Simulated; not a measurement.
# Ni4Ba2Cd8, r2SCAN: a self-consistent calculation at fixed positions

Program: an electronic-structure code (development build), plane waves with its own PAW datasets. The cell is a known structure type with other elements put in, then strained and with its atoms displaced. It was generated, and needn't be a real material.

## Input

Lengths are in Å, energies in eV and positions fractional. Keys for the starting density, mixing and convergence are left out.

```yaml
crystal:
  lattice:
    - [8.374131, -0.007477, 0.024523]
    - [-0.007477, 8.165131, 0.056578]
    - [0.013071, 0.030158, 4.485037]
  atoms:
    - { symbol: Ni, position: [0.256104, 0.274844, 0.928132] }
    - { symbol: Ni, position: [0.22828, 0.758605, 0.513483] }
    - { symbol: Ni, position: [0.719086, 0.702695, 0.952286] }
    - { symbol: Ni, position: [0.770241, 0.213694, 0.514458] }
    - { symbol: Ba, position: [0.01324, 0.968053, 0.072947] }
    - { symbol: Ba, position: [0.488848, 0.504629, 0.460986] }
    - { symbol: Cd, position: [0.807163, 0.414982, 0.038868] }
    - { symbol: Cd, position: [0.098875, 0.382691, 0.466567] }
    - { symbol: Cd, position: [0.185599, 0.596324, 0.971777] }
    - { symbol: Cd, position: [0.914475, 0.651175, 0.479688] }
    - { symbol: Cd, position: [0.343553, 0.097336, 0.465433] }
    - { symbol: Cd, position: [0.587134, 0.161415, 0.923491] }
    - { symbol: Cd, position: [0.651992, 0.90768, 0.534608] }
    - { symbol: Cd, position: [0.425133, 0.843686, 0.033711] }
kpoints:
  mp_grid: { grid: [2, 3, 4], shift: [0.0, 0.5, 0.0] }
magnetization:
  spin_polarized: false
scf:
  occupations: { method: fermi_dirac }
  lower_state_search: "off"
hamiltonian:
  pseudopotentials: { kind: paw }
  xc: r2scan
basis:
  ecutwfc: 500
```

## Result

- Free energy: -101455.2197 eV per cell, -7246.8014 eV per atom (its zero depends on the PAW datasets)
- Energy extrapolated to zero smearing: -101455.1089 eV per cell
- Valence electrons: 252
- k-points at the start of the run: 14
- Spin: not polarised

Electrons near each atom are the smooth valence density's integral over a sphere (radii in Å: Ni 1.38, Ba 1.40, Cd 1.40). The spheres may overlap, only waves up to 11 Å⁻¹ are summed, and the values aren't ionic charges.

| Atom | Electrons |
|---|---|
| Ni 1 | 17.42 |
| Ni 2 | 17.52 |
| Ni 3 | 17.51 |
| Ni 4 | 17.44 |
| Ba 5 | 7.38 |
| Ba 6 | 7.42 |
| Cd 7 | 18.85 |
| Cd 8 | 18.83 |
| Cd 9 | 18.90 |
| Cd 10 | 18.84 |
| Cd 11 | 18.79 |
| Cd 12 | 18.88 |
| Cd 13 | 18.86 |
| Cd 14 | 18.83 |

Long-wave Fourier components of the smooth valence density, as its integral over the cell times exp(-iG·r), in electrons:

| h k l | d, Å | Re | Im |
|---|---|---|---|
| 1 0 0 | 8.374 | -8.16 | -1.62 |
| 0 1 0 | 8.165 | -8.12 | 4.76 |
| 1 -1 0 | 5.851 | -50.5 | 0.25 |
| 1 1 0 | 5.840 | -46.2 | 4.70 |
| 0 0 1 | 4.485 | -4.34 | 7.88 |
| 2 0 0 | 4.187 | -54.2 | -8.89 |
| 0 2 0 | 4.082 | -38.2 | -7.38 |
| 1 0 1 | 3.963 | -24.2 | -7.64 |
| 0 1 1 | 3.954 | -12.2 | 4.50 |
| 1 0 -1 | 3.944 | -16.6 | 11.8 |
| 0 1 -1 | 3.908 | -19.9 | -2.88 |
| 2 -1 0 | 3.728 | 13.1 | -3.68 |
| 2 1 0 | 3.723 | 11.9 | 10.1 |
| 1 -2 0 | 3.672 | 3.08 | 0.19 |

This state isn't known to be the ground state.
